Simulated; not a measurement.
# PaO2, a composed functional: a self-consistent calculation at fixed positions

Program: an electronic-structure code (development build), plane waves with its own PAW datasets. The cell is strained, with displaced atoms. It was generated, and needn't be a real material.

## Input

Lengths are in Å, energies in eV and positions fractional. Keys for the starting density, mixing and convergence are left out.

```yaml
crystal:
  lattice:
    - [-0.025614, 2.782789, 2.71496]
    - [2.717694, 0.014838, 2.674507]
    - [2.735899, 2.760542, -0.003367]
  atoms:
    - { symbol: Pa, position: [0.025284, 0.032353, 0.921379] }
    - { symbol: O, position: [0.287537, 0.309216, 0.168729] }
    - { symbol: O, position: [0.699371, 0.840699, 0.717463] }
kpoints:
  mp_grid: { grid: [3, 4, 3], shift: [0, 0, 0] }
magnetization:
  spin_polarized: false
scf:
  occupations: { method: cold, width: 0.0916 }
hamiltonian:
  pseudopotentials: { kind: paw }
  xc: { preset: r2scan0, exx: 0.187 }
basis:
  ecutwfc: 500
```

## Result

The hybrid ran on the mesh above. Its free energy and density were then corrected to a 6×6×6 mesh, by adding the change that an r2SCAN run showed between the two meshes.

- Free energy: -14796.4172 eV per cell, -4932.1391 eV per atom (its zero depends on the PAW datasets)
- Valence electrons: 25
- k-points at the start of the run: 19
- Spin: not polarised

Electrons near each atom are the smooth valence density's integral over a sphere (radii in Å: Pa 1.40, O 0.95). The spheres may overlap, only waves up to 11 Å⁻¹ are summed, and the values aren't ionic charges.

| Atom | Electrons |
|---|---|
| Pa 1 | 9.73 |
| O 2 | 5.81 |
| O 3 | 5.83 |

Long-wave Fourier components of the smooth valence density, as the integral over the cell of the density times exp(-iG·r), in electrons:

| h k l | d, Å | Re | Im |
|---|---|---|---|
| 1 0 0 | 3.190 | 2.52 | -0.95 |
| 0 0 1 | 3.156 | 5.82 | 2.91 |
| 1 1 1 | 3.150 | 5.26 | 0.67 |
| 0 1 0 | 3.127 | 5.74 | -1.42 |
| 1 0 1 | 2.764 | -4.08 | -2.00 |
| 0 1 1 | 2.739 | -4.44 | 2.08 |
| 1 1 0 | 2.696 | -3.96 | 2.11 |
| 1 -1 0 | 1.948 | 6.27 | 2.78 |
| 1 1 2 | 1.943 | 6.81 | 2.50 |
| 2 1 1 | 1.943 | 7.09 | -0.20 |
| 1 0 -1 | 1.937 | 6.24 | -2.53 |
| 0 1 -1 | 1.917 | 4.96 | -5.15 |
| 1 2 1 | 1.906 | 6.23 | -3.06 |
| 2 0 1 | 1.672 | 2.26 | 0.86 |

This state isn't known to be the ground state.
